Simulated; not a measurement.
# Si2Pt2La, r2SCAN0: a self-consistent calculation at fixed positions

Program: an electronic-structure code (development build), plane waves with its own PAW datasets. The cell matches entry 1538217 of the Crystallography Open Database, at 1.019 times its volume per atom.

## Input

Lengths are in Å, energies in eV and positions fractional. Keys for the starting density, mixing and convergence are left out.

```yaml
crystal:
  lattice:
    - [0.0, 4.313694, 0.0]
    - [4.313694, 0.0, 0.0]
    - [2.156847, 2.156847, -4.944583]
  atoms:
    - { symbol: Si, position: [0.375, 0.375, 0.25] }
    - { symbol: Si, position: [0.625, 0.625, 0.75] }
    - { symbol: Pt, position: [0.75, 0.25, 0.5] }
    - { symbol: Pt, position: [0.25, 0.75, 0.5] }
    - { symbol: La, position: [0.0, 0.0, 0.0] }
kpoints:
  mp_grid: { grid: [3, 3, 2], shift: [0, 0, 0] }
magnetization:
  spin_polarized: false
scf:
  occupations: { method: fermi_dirac }
hamiltonian:
  pseudopotentials: { kind: paw }
  xc: r2scan0
basis:
  ecutwfc: 500
```

## Result

The hybrid ran on the mesh above. Its free energy and density were then corrected to a 5×5×4 mesh, by adding the change that an r2SCAN run showed between the two meshes.

- Free energy: -32614.7441 eV per cell, -6522.9488 eV per atom (its zero depends on the PAW datasets)
- Valence electrons: 55
- k-points at the start of the run: 8
- Spin: not polarised

Electrons near each atom are the smooth valence density's integral over a sphere (radii in Å: Si 1.40, Pt 1.40, La 1.40). The spheres may overlap, only waves up to 11 Å⁻¹ are summed, and the values aren't ionic charges.

| Atom | Electrons |
|---|---|
| Si 1 | 3.65 |
| Si 2 | 3.65 |
| Pt 3 | 17.24 |
| Pt 4 | 17.24 |
| La 5 | 8.15 |

Long-wave Fourier components of the smooth valence density, as its integral over the cell times exp(-iG·r), in electrons:

| h k l | d, Å | Re | Im |
|---|---|---|---|
| 0 0 1 | 4.945 | -22.4 | 0.00 |
| 0 1 0 | 3.954 | 3.12 | 0.00 |
| 0 1 1 | 3.954 | 3.12 | 0.00 |
| 1 0 0 | 3.954 | 3.12 | 0.00 |
| 1 0 1 | 3.954 | 3.12 | 0.00 |
| 1 1 1 | 3.050 | -16.0 | 0.00 |
| 1 -1 0 | 3.050 | -16.0 | 0.00 |
| 0 1 2 | 2.619 | 3.87 | 0.00 |
| 0 1 -1 | 2.619 | 3.87 | 0.00 |
| 1 0 2 | 2.619 | 3.87 | 0.00 |
| 1 0 -1 | 2.619 | 3.87 | 0.00 |
| 1 1 0 | 2.596 | 21.7 | 0.00 |
| 1 1 2 | 2.596 | 21.7 | 0.00 |
| 1 -1 1 | 2.596 | 21.7 | 0.00 |

This state isn't known to be the ground state.
